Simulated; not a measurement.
# O4Cl2Sr2Bi2, a composed functional: a self-consistent calculation at fixed positions

Program: an electronic-structure code (development build), plane waves with its own PAW datasets. The cell is a known structure type with other elements put in, at an estimated volume. It was generated, and needn't be a real material.

## Input

Lengths are in Å, energies in eV and positions fractional. Keys for the starting density, mixing and convergence are left out.

```yaml
crystal:
  lattice:
    - [7.833255, 0.0, 0.0]
    - [0.0, 4.273614, 0.0]
    - [-1.250236, 0.0, 6.129198]
  atoms:
    - { symbol: O, position: [0.864, 0.25, 0.513] }
    - { symbol: O, position: [0.136, 0.75, 0.487] }
    - { symbol: O, position: [0.4, 0.25, 0.555] }
    - { symbol: O, position: [0.6, 0.75, 0.445] }
    - { symbol: Cl, position: [0.8182, 0.75, 0.036] }
    - { symbol: Cl, position: [0.1818, 0.25, 0.964] }
    - { symbol: Sr, position: [0.9092, 0.75, 0.6637] }
    - { symbol: Sr, position: [0.0908, 0.25, 0.3363] }
    - { symbol: Bi, position: [0.5954, 0.25, 0.3101] }
    - { symbol: Bi, position: [0.4046, 0.75, 0.6899] }
kpoints:
  mp_grid: { grid: [3, 4, 3], shift: [0.0, 0.0, 0.0] }
magnetization:
  spin_polarized: false
scf:
  occupations: { method: fermi_dirac, width: 0.0128 }
  lower_state_search: "off"
hamiltonian:
  pseudopotentials: { kind: paw }
  xc:
    exchange: { pbe: { weight: 1.0, kappa: 0.994, mu: 0.2167 } }
    correlation: lda
basis:
  ecutwfc: 420
```

## Result

- Free energy: -36676.5027 eV per cell, -3667.6503 eV per atom (its zero depends on the PAW datasets)
- Energy extrapolated to zero smearing: -36676.5027 eV per cell
- Valence electrons: 88
- k-points at the start of the run: 15
- Spin: not polarised

Electrons near each atom are the smooth valence density's integral over a sphere (radii in Å: O 0.95, Cl 1.28, Sr 1.40, Bi 1.40). The spheres may overlap, only waves up to 11 Å⁻¹ are summed, and the values aren't ionic charges.

| Atom | Electrons |
|---|---|
| O 1 | 5.73 |
| O 2 | 5.73 |
| O 3 | 5.67 |
| O 4 | 5.67 |
| Cl 5 | 6.31 |
| Cl 6 | 6.31 |
| Sr 7 | 8.31 |
| Sr 8 | 8.31 |
| Bi 9 | 12.65 |
| Bi 10 | 12.65 |

Long-wave Fourier components of the smooth valence density, as the integral over the cell of the density times exp(-iG·r), in electrons:

| h k l | d, Å | Re | Im |
|---|---|---|---|
| 1 0 0 | 7.675 | -3.66 | 0.00 |
| 0 0 1 | 6.129 | -27.8 | 0.00 |
| 1 0 -1 | 5.338 | -2.83 | 0.00 |
| 1 0 1 | 4.381 | 14.3 | 0.00 |
| 2 0 0 | 3.838 | 7.63 | 0.00 |
| 1 1 0 | 3.734 | -2.29 | 0.00 |
| 1 -1 0 | 3.734 | 2.29 | 0.00 |
| 2 0 -1 | 3.591 | 15.4 | 0.00 |
| 0 1 1 | 3.506 | -20.3 | 0.00 |
| 0 1 -1 | 3.506 | 20.3 | 0.00 |
| 1 1 -1 | 3.336 | -14.3 | 0.00 |
| 1 -1 -1 | 3.336 | 14.3 | 0.00 |
| 1 0 -2 | 3.065 | 9.94 | 0.00 |
| 0 0 2 | 3.065 | 6.73 | 0.00 |

This state isn't known to be the ground state.
